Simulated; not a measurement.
# O4Ge2, r2SCAN: a self-consistent calculation at fixed positions

Program: an electronic-structure code (development build), plane waves with its own PAW datasets. The cell is strained, with displaced atoms. It was generated, and needn't be a real material.

## Input

Lengths are in Å, energies in eV and positions fractional. Keys for the starting density, mixing and convergence are left out.

```yaml
crystal:
  lattice:
    - [4.224732, -0.005662, 0.004292]
    - [-0.005662, 4.243043, 0.007188]
    - [0.002804, 0.004696, 2.762598]
  atoms:
    - { symbol: O, position: [0.327336, 0.313302, 0.019144] }
    - { symbol: O, position: [0.159373, 0.819178, 0.549987] }
    - { symbol: O, position: [0.671301, 0.680344, 0.924192] }
    - { symbol: O, position: [0.830833, 0.183255, 0.425788] }
    - { symbol: Ge, position: [0.000945, 0.999174, 0.969226] }
    - { symbol: Ge, position: [0.46463, 0.510293, 0.47441] }
kpoints:
  mp_grid: { grid: [4, 4, 6], shift: [0.0, 0.0, 0.5] }
magnetization:
  spin_polarized: false
scf:
  occupations: { method: cold, width: 0.0283 }
  lower_state_search: "off"
hamiltonian:
  pseudopotentials: { kind: paw }
  xc: r2scan
basis:
  ecutwfc: 500
```

## Result

- Free energy: -10876.5566 eV per cell, -1812.7594 eV per atom (its zero depends on the PAW datasets)
- Energy extrapolated to zero smearing: -10876.5566 eV per cell
- Valence electrons: 52
- k-points at the start of the run: 48
- Spin: not polarised

Electrons near each atom are the smooth valence density's integral over a sphere (radii in Å: O 0.95, Ge 1.40). The spheres may overlap, only waves up to 11 Å⁻¹ are summed, and the values aren't ionic charges.

| Atom | Electrons |
|---|---|
| O 1 | 6.12 |
| O 2 | 6.20 |
| O 3 | 6.03 |
| O 4 | 6.05 |
| Ge 5 | 16.36 |
| Ge 6 | 15.89 |

Long-wave Fourier components of the smooth valence density, as the integral over the cell of the density times exp(-iG·r), in electrons:

| h k l | d, Å | Re | Im |
|---|---|---|---|
| 0 1 0 | 4.243 | 0.12 | 0.64 |
| 1 0 0 | 4.225 | 0.72 | -2.27 |
| 1 -1 0 | 2.998 | 22.4 | 2.27 |
| 1 1 0 | 2.990 | 22.2 | 1.52 |
| 0 0 1 | 2.763 | 0.10 | 1.16 |
| 0 1 1 | 2.319 | 5.78 | 1.02 |
| 1 0 1 | 2.314 | 9.26 | 3.49 |
| 0 1 -1 | 2.312 | 14.8 | -3.22 |
| 1 0 -1 | 2.310 | 8.70 | -0.59 |
| 0 2 0 | 2.122 | 6.52 | -0.99 |
| 2 0 0 | 2.112 | 7.82 | 2.98 |
| 1 1 1 | 2.033 | -8.14 | -1.94 |
| 1 -1 -1 | 2.033 | 7.38 | -3.66 |
| 1 -1 1 | 2.030 | 11.9 | -0.30 |

This state isn't known to be the ground state.
